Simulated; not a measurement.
# S7KP2Zr, PBE: a self-consistent calculation at fixed positions

Program: an electronic-structure code (development build), plane waves with its own PAW datasets. The cell is a known structure type with other elements put in, at an estimated volume. It was generated, and needn't be a real material.

## Input

Lengths are in Å, energies in eV and positions fractional. Keys for the starting density, mixing and convergence are left out.

```yaml
crystal:
  lattice:
    - [4.331124, 4.933926, 0.0]
    - [4.331124, -4.933926, 0.0]
    - [0.967789, 0.0, -6.175967]
  atoms:
    - { symbol: S, position: [0.7083, 0.6281, 0.296] }
    - { symbol: S, position: [0.3719, 0.2917, 0.704] }
    - { symbol: S, position: [0.8905, 0.5137, 0.824] }
    - { symbol: S, position: [0.4863, 0.1095, 0.176] }
    - { symbol: K, position: [0.916, 0.084, 0.5] }
    - { symbol: P, position: [0.9627, 0.6395, 0.0868] }
    - { symbol: P, position: [0.3605, 0.0373, 0.9132] }
    - { symbol: Zr, position: [0.5, 0.5, 0.0] }
    - { symbol: S, position: [0.0375, 0.9625, 0.0] }
    - { symbol: S, position: [0.1772, 0.5294, 0.2538] }
    - { symbol: S, position: [0.4706, 0.8228, 0.7462] }
kpoints:
  mp_grid: { grid: [3, 3, 3], shift: [0.5, 0.5, 0.0] }
magnetization:
  spin_polarized: false
scf:
  occupations: { method: fermi_dirac }
  lower_state_search: "off"
hamiltonian:
  pseudopotentials: { kind: paw }
  xc: pbe
basis:
  ecutwfc: 420
```

## Result

- Free energy: -13555.1002 eV per cell, -1232.2818 eV per atom (its zero depends on the PAW datasets)
- Energy extrapolated to zero smearing: -13555.0468 eV per cell
- Valence electrons: 73
- k-points at the start of the run: 10
- Spin: not polarised

Electrons near each atom are the smooth valence density's integral over a sphere (radii in Å: S 1.32, K 1.40, P 1.39, Zr 1.40). The spheres may overlap, only waves up to 11 Å⁻¹ are summed, and the values aren't ionic charges.

| Atom | Electrons |
|---|---|
| S 1 | 5.54 |
| S 2 | 5.54 |
| S 3 | 5.51 |
| S 4 | 5.51 |
| K 5 | 7.80 |
| P 6 | 5.78 |
| P 7 | 5.78 |
| Zr 8 | 10.05 |
| S 9 | 5.55 |
| S 10 | 5.54 |
| S 11 | 5.54 |

Long-wave Fourier components of the smooth valence density, as its integral over the cell times exp(-iG·r), in electrons:

| h k l | d, Å | Re | Im |
|---|---|---|---|
| 0 1 0 | 6.465 | -5.89 | 0.89 |
| 1 0 0 | 6.465 | -5.89 | -0.89 |
| 0 0 1 | 6.176 | 15.1 | 0.00 |
| 1 -1 0 | 4.934 | 9.29 | -5.27 |
| 0 1 1 | 4.752 | -5.89 | 8.67 |
| 1 0 1 | 4.752 | -5.89 | -8.67 |
| 1 1 0 | 4.279 | 0.83 | 0.00 |
| 0 1 -1 | 4.226 | -10.7 | 1.14 |
| 1 0 -1 | 4.226 | -10.7 | -1.14 |
| 1 -1 1 | 3.855 | 1.80 | -12.1 |
| 1 -1 -1 | 3.855 | 1.80 | -12.1 |
| 1 1 1 | 3.804 | 6.15 | 0.00 |
| 1 1 -1 | 3.287 | -4.94 | 0.00 |
| 0 2 0 | 3.233 | 14.7 | -9.65 |

This state isn't known to be the ground state.
